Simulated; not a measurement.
# Ba3Zn3O6, r2SCAN: a self-consistent calculation at fixed positions

Program: an electronic-structure code (development build), plane waves with its own PAW datasets. The cell is strained, with displaced atoms. It was generated, and needn't be a real material.

## Input

Lengths are in Å, energies in eV and positions fractional. Keys for the starting density, mixing and convergence are left out.

```yaml
crystal:
  lattice:
    - [2.919046, 5.122328, 0.079789]
    - [-2.940094, 5.13448, -0.012405]
    - [0.104327, 0.044024, 6.862444]
  atoms:
    - { symbol: Ba, position: [0.683569, 0.340787, 0.885477] }
    - { symbol: Ba, position: [0.990814, 0.644418, 0.163616] }
    - { symbol: Ba, position: [0.365025, 0.000389, 0.503656] }
    - { symbol: Zn, position: [0.485307, 0.536687, 0.321961] }
    - { symbol: Zn, position: [0.976617, 0.524917, 0.685921] }
    - { symbol: Zn, position: [0.518669, 0.9728, 0.994295] }
    - { symbol: O, position: [0.428177, 0.744744, 0.169008] }
    - { symbol: O, position: [0.832634, 0.423245, 0.462724] }
    - { symbol: O, position: [0.752789, 0.83254, 0.819111] }
    - { symbol: O, position: [0.176532, 0.230878, 0.822964] }
    - { symbol: O, position: [0.203318, 0.613735, 0.516745] }
    - { symbol: O, position: [0.589925, 0.190891, 0.227413] }
kpoints:
  mp_grid: { grid: [4, 4, 3], shift: [0.5, 0.0, 0.0] }
magnetization:
  spin_polarized: false
scf:
  occupations: { method: fermi_dirac }
  lower_state_search: "off"
hamiltonian:
  pseudopotentials: { kind: paw }
  xc: r2scan
basis:
  ecutwfc: 500
```

## Result

- Free energy: -31287.1933 eV per cell, -2607.2661 eV per atom (its zero depends on the PAW datasets)
- Energy extrapolated to zero smearing: -31287.1933 eV per cell
- Valence electrons: 102
- k-points at the start of the run: 24
- Spin: not polarised

Electrons near each atom are the smooth valence density's integral over a sphere (radii in Å: Ba 1.40, Zn 1.40, O 0.95). The spheres may overlap, only waves up to 11 Å⁻¹ are summed, and the values aren't ionic charges.

| Atom | Electrons |
|---|---|
| Ba 1 | 7.39 |
| Ba 2 | 7.38 |
| Ba 3 | 7.42 |
| Zn 4 | 13.40 |
| Zn 5 | 12.42 |
| Zn 6 | 12.27 |
| O 7 | 5.95 |
| O 8 | 5.63 |
| O 9 | 5.86 |
| O 10 | 5.72 |
| O 11 | 5.65 |
| O 12 | 5.64 |

Long-wave Fourier components of the smooth valence density, as the integral over the cell of the density times exp(-iG·r), in electrons:

| h k l | d, Å | Re | Im |
|---|---|---|---|
| 0 0 1 | 6.859 | 0.93 | -1.88 |
| 1 1 0 | 5.128 | -16.3 | -3.01 |
| 0 1 0 | 5.096 | -15.0 | 6.07 |
| 1 0 0 | 5.076 | -13.5 | 3.81 |
| 1 0 1 | 4.147 | -13.6 | 30.4 |
| 1 1 1 | 4.133 | -6.53 | -18.2 |
| 0 1 -1 | 4.131 | 11.8 | -3.63 |
| 1 1 -1 | 4.082 | -11.2 | 26.6 |
| 0 1 1 | 4.051 | 24.7 | 2.20 |
| 1 0 -1 | 4.017 | -7.43 | -12.7 |
| 0 0 2 | 3.430 | -4.15 | 4.78 |
| 1 2 0 | 2.958 | -17.2 | -1.99 |
| 2 1 0 | 2.947 | -16.5 | 2.41 |
| 1 -1 0 | 2.929 | -18.7 | -0.24 |

This state isn't known to be the ground state.
